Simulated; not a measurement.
# GaLaRh3, r2SCAN: a self-consistent calculation at fixed positions

Program: an electronic-structure code (development build), plane waves with its own PAW datasets. The cell is a known structure type with other elements put in, at an estimated volume. It was generated, and needn't be a real material.

## Input

Lengths are in Å, energies in eV and positions fractional. Keys for the starting density, mixing and convergence are left out.

```yaml
crystal:
  lattice:
    - [4.564689, 0.0, 0.0]
    - [0.0, 4.564689, 0.0]
    - [0.0, 0.0, 4.564689]
  atoms:
    - { symbol: Ga, position: [0.5, 0.5, 0.5] }
    - { symbol: La, position: [0.0, 0.0, 0.0] }
    - { symbol: Rh, position: [0.0, 0.5, 0.5] }
    - { symbol: Rh, position: [0.5, 0.0, 0.5] }
    - { symbol: Rh, position: [0.5, 0.5, 0.0] }
kpoints:
  mp_grid: { grid: [4, 4, 4], shift: [0.0, 0.0, 0.0] }
magnetization:
  spin_polarized: false
scf:
  occupations: { method: fermi_dirac }
  lower_state_search: "off"
hamiltonian:
  pseudopotentials: { kind: paw }
  xc: r2scan
basis:
  ecutwfc: 500
```

## Result

- Free energy: -29302.4674 eV per cell, -5860.4935 eV per atom (its zero depends on the PAW datasets)
- Energy extrapolated to zero smearing: -29302.4086 eV per cell
- Valence electrons: 75
- k-points at the start of the run: 10
- Spin: not polarised

Electrons near each atom are the smooth valence density's integral over a sphere (radii in Å: Ga 1.40, La 1.40, Rh 1.40). The spheres may overlap, only waves up to 11 Å⁻¹ are summed, and the values aren't ionic charges.

| Atom | Electrons |
|---|---|
| Ga 1 | 13.35 |
| La 2 | 8.13 |
| Rh 3 | 16.30 |
| Rh 4 | 16.30 |
| Rh 5 | 16.30 |

Long-wave Fourier components of the smooth valence density, as its integral over the cell times exp(-iG·r), in electrons:

| h k l | d, Å | Re | Im |
|---|---|---|---|
| 0 0 1 | 4.565 | -18.0 | 0.00 |
| 0 1 0 | 4.565 | -18.0 | 0.00 |
| 1 0 0 | 4.565 | -18.0 | 0.00 |
| 0 1 1 | 3.228 | 2.47 | 0.00 |
| 0 1 -1 | 3.228 | 2.47 | 0.00 |
| 1 0 1 | 3.228 | 2.47 | 0.00 |
| 1 0 -1 | 3.228 | 2.47 | 0.00 |
| 1 1 0 | 3.228 | 2.47 | 0.00 |
| 1 -1 0 | 3.228 | 2.47 | 0.00 |
| 1 1 1 | 2.635 | 23.2 | 0.00 |
| 1 1 -1 | 2.635 | 23.2 | 0.00 |
| 1 -1 1 | 2.635 | 23.2 | 0.00 |
| 1 -1 -1 | 2.635 | 23.2 | 0.00 |
| 0 0 2 | 2.282 | 33.9 | 0.00 |

This state isn't known to be the ground state.
